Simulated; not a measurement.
# F10K4Sb2, PBE: a self-consistent calculation at fixed positions

Program: an electronic-structure code (development build), plane waves with its own PAW datasets. The cell is a slab in vacuum. It was generated, and needn't be a real material.

## Input

Lengths are in Å, energies in eV and positions fractional. Keys for the starting density, mixing and convergence are left out.

```yaml
crystal:
  lattice:
    - [9.285882, 0.0, 0.0]
    - [2.091083, 7.412915, 0.0]
    - [0.0, 0.0, 20.66473118]
  atoms:
    - { symbol: F, position: [0.337675, 0.349247, 0.53307776] }
    - { symbol: F, position: [0.914065, 0.985985, 0.58259472] }
    - { symbol: F, position: [0.407012, 0.937805, 0.58867116] }
    - { symbol: F, position: [0.811738, 0.342699, 0.55075604] }
    - { symbol: F, position: [0.21189, 0.843989, 0.50082341] }
    - { symbol: F, position: [0.566881, 0.290447, 0.43315133] }
    - { symbol: F, position: [0.103945, 0.310857, 0.43904994] }
    - { symbol: F, position: [0.688589, 0.869305, 0.47582] }
    - { symbol: K, position: [0.860685, 0.197484, 0.44463652] }
    - { symbol: K, position: [0.649643, 0.01225, 0.56034581] }
    - { symbol: K, position: [0.98699, 0.645604, 0.51349783] }
    - { symbol: K, position: [0.488592, 0.61531, 0.5040032] }
    - { symbol: Sb, position: [0.165918, 0.97654, 0.58820169] }
    - { symbol: Sb, position: [0.321074, 0.225034, 0.44630372] }
    - { symbol: F, position: [0.765962, 0.524886, 0.41132885] }
    - { symbol: F, position: [0.294746, 0.512704, 0.42139205] }
kpoints:
  mp_grid: { grid: [2, 3, 1], shift: [0.5, 0.0, 0.0] }
magnetization:
  spin_polarized: false
scf:
  occupations: { method: methfessel_paxton, width: 0.0119 }
  lower_state_search: "off"
hamiltonian:
  pseudopotentials: { kind: paw }
  xc: pbe
efield:
  axis: 3
  dipole_correction: true
basis:
  ecutwfc: 420
```

## Result

- Free energy: -27208.2745 eV per cell, -1700.5172 eV per atom (its zero depends on the PAW datasets)
- Energy extrapolated to zero smearing: -27208.2741 eV per cell
- Valence electrons: 136
- k-points at the start of the run: 3
- Spin: not polarised

Electrons near each atom are the smooth valence density's integral over a sphere (radii in Å: F 0.96, K 1.40, Sb 1.40). The spheres may overlap, only waves up to 11 Å⁻¹ are summed, and the values aren't ionic charges.

| Atom | Electrons |
|---|---|
| F 1 | 6.67 |
| F 2 | 6.63 |
| F 3 | 6.65 |
| F 4 | 6.59 |
| F 5 | 6.65 |
| F 6 | 6.60 |
| F 7 | 6.71 |
| F 8 | 6.66 |
| K 9 | 7.86 |
| K 10 | 8.06 |
| K 11 | 7.78 |
| K 12 | 7.80 |
| Sb 13 | 12.79 |
| Sb 14 | 12.94 |
| F 15 | 6.51 |
| F 16 | 6.62 |

Long-wave Fourier components of the smooth valence density, as the integral over the cell of the density times exp(-iG·r), in electrons:

| h k l | d, Å | Re | Im |
|---|---|---|---|
| 0 0 1 | 20.665 | -125 | 1.22 |
| 0 0 2 | 10.332 | 94.8 | -1.00 |
| 1 0 0 | 8.937 | -2.66 | -11.7 |
| 1 0 1 | 8.203 | 5.30 | 14.4 |
| 1 0 -1 | 8.203 | 0.64 | 6.41 |
| 0 1 0 | 7.413 | 10.5 | -16.4 |
| 0 1 1 | 6.978 | -18.5 | 34.9 |
| 0 1 -1 | 6.978 | 1.94 | -5.40 |
| 0 0 3 | 6.888 | -54.5 | -1.22 |
| 1 0 2 | 6.759 | -6.63 | -13.8 |
| 1 0 -2 | 6.759 | -0.77 | -0.29 |
| 1 1 0 | 6.663 | 1.88 | -0.89 |
| 1 1 1 | 6.342 | 4.01 | 6.09 |
| 1 1 -1 | 6.342 | -6.07 | -7.21 |

This state isn't known to be the ground state.
